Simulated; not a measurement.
# Mn4O8H4, PBE +U: a self-consistent calculation at fixed positions

Program: an electronic-structure code (development build), plane waves with its own PAW datasets. The cell is a known structure type with other elements put in, at an estimated volume. It was generated, and needn't be a real material.

## Input

Lengths are in Å, energies in eV and positions fractional. Keys for the starting density, mixing and convergence are left out.

```yaml
crystal:
  lattice:
    - [9.54375329, 0.0, 0.0]
    - [0.0, 2.89820807, 0.0]
    - [0.0, 0.0, 4.40316677]
  atoms:
    - { symbol: Mn, position: [0.35544, 0.25, 0.5517], spin: 4.5 }
    - { symbol: Mn, position: [0.14456, 0.75, 0.0517], spin: 4.5 }
    - { symbol: Mn, position: [0.85544, 0.25, 0.9483], spin: 4.5 }
    - { symbol: Mn, position: [0.64456, 0.75, 0.4483], spin: 4.5 }
    - { symbol: O, position: [0.1953, 0.25, 0.3014] }
    - { symbol: O, position: [0.3047, 0.75, 0.8014] }
    - { symbol: O, position: [0.6953, 0.25, 0.1986] }
    - { symbol: O, position: [0.8047, 0.75, 0.6986] }
    - { symbol: O, position: [0.4447, 0.75, 0.303] }
    - { symbol: O, position: [0.0553, 0.25, 0.803] }
    - { symbol: O, position: [0.9447, 0.75, 0.197] }
    - { symbol: O, position: [0.5553, 0.25, 0.697] }
    - { symbol: H, position: [0.423222, 0.75, 0.093367] }
    - { symbol: H, position: [0.076778, 0.25, 0.593367] }
    - { symbol: H, position: [0.923222, 0.75, 0.406633] }
    - { symbol: H, position: [0.576778, 0.25, 0.906633] }
kpoints:
  mp_grid: { grid: [2, 6, 4], shift: [0.0, 0.0, 0.5] }
magnetization:
  spin_polarized: true
scf:
  occupations: { method: methfessel_paxton, width: 0.0136 }
hamiltonian:
  pseudopotentials: { kind: paw }
  xc: pbe
  hubbard:
    projectors: all-electron-ortho-atomic
    sites: [{ species: Mn, l: d, u_eff: 1.68 }]
basis:
  ecutwfc: 420
```

## Result

- Free energy: -20195.2380 eV per cell, -1262.2024 eV per atom (its zero depends on the PAW datasets)
- Energy extrapolated to zero smearing: -20195.2380 eV per cell
- Valence electrons: 112
- k-points at the start of the run: 16
- Spin: collinear
- Total spin moment of the cell: about 16.0 μB

Electrons near each atom are the smooth valence density's integral over a sphere (radii in Å: Mn 1.40, O 0.95, H 0.66). The spheres may overlap, only waves up to 11 Å⁻¹ are summed, and the values aren't ionic charges. The spin moments are the program's own, from other spheres that don't overlap.

| Atom | Electrons | Spin moment, μB |
|---|---|---|
| Mn 1 | 15.53 | 3.28 |
| Mn 2 | 15.53 | 3.28 |
| Mn 3 | 15.53 | 3.28 |
| Mn 4 | 15.53 | 3.28 |
| O 5 | 5.82 | 0.03 |
| O 6 | 5.82 | 0.03 |
| O 7 | 5.82 | 0.03 |
| O 8 | 5.82 | 0.03 |
| O 9 | 5.99 | 0.02 |
| O 10 | 5.99 | 0.02 |
| O 11 | 5.99 | 0.02 |
| O 12 | 5.99 | 0.02 |
| H 13 | 1.13 | 0.01 |
| H 14 | 1.13 | 0.01 |
| H 15 | 1.13 | 0.01 |
| H 16 | 1.13 | 0.01 |

Long-wave Fourier components of the smooth valence density, as its integral over the cell times exp(-iG·r), in electrons:

| h k l | d, Å | Re | Im |
|---|---|---|---|
| 2 0 0 | 4.772 | -10.7 | 0.00 |
| 1 0 1 | 3.998 | 29.7 | 0.00 |
| 1 0 -1 | 3.998 | 29.7 | 0.00 |
| 2 0 1 | 3.236 | -12.2 | 0.00 |
| 2 0 -1 | 3.236 | 12.2 | 0.00 |
| 3 0 1 | 2.579 | -25.4 | 0.00 |
| 3 0 -1 | 2.579 | -25.4 | 0.00 |
| 2 1 0 | 2.477 | 13.9 | 0.00 |
| 2 -1 0 | 2.477 | -13.9 | 0.00 |
| 0 1 1 | 2.421 | 12.3 | 0.00 |
| 0 1 -1 | 2.421 | -12.3 | 0.00 |
| 4 0 0 | 2.386 | -26.0 | 0.00 |
| 1 1 1 | 2.346 | 29.3 | 0.00 |
| 1 1 -1 | 2.346 | 29.3 | 0.00 |

This state isn't known to be the ground state.
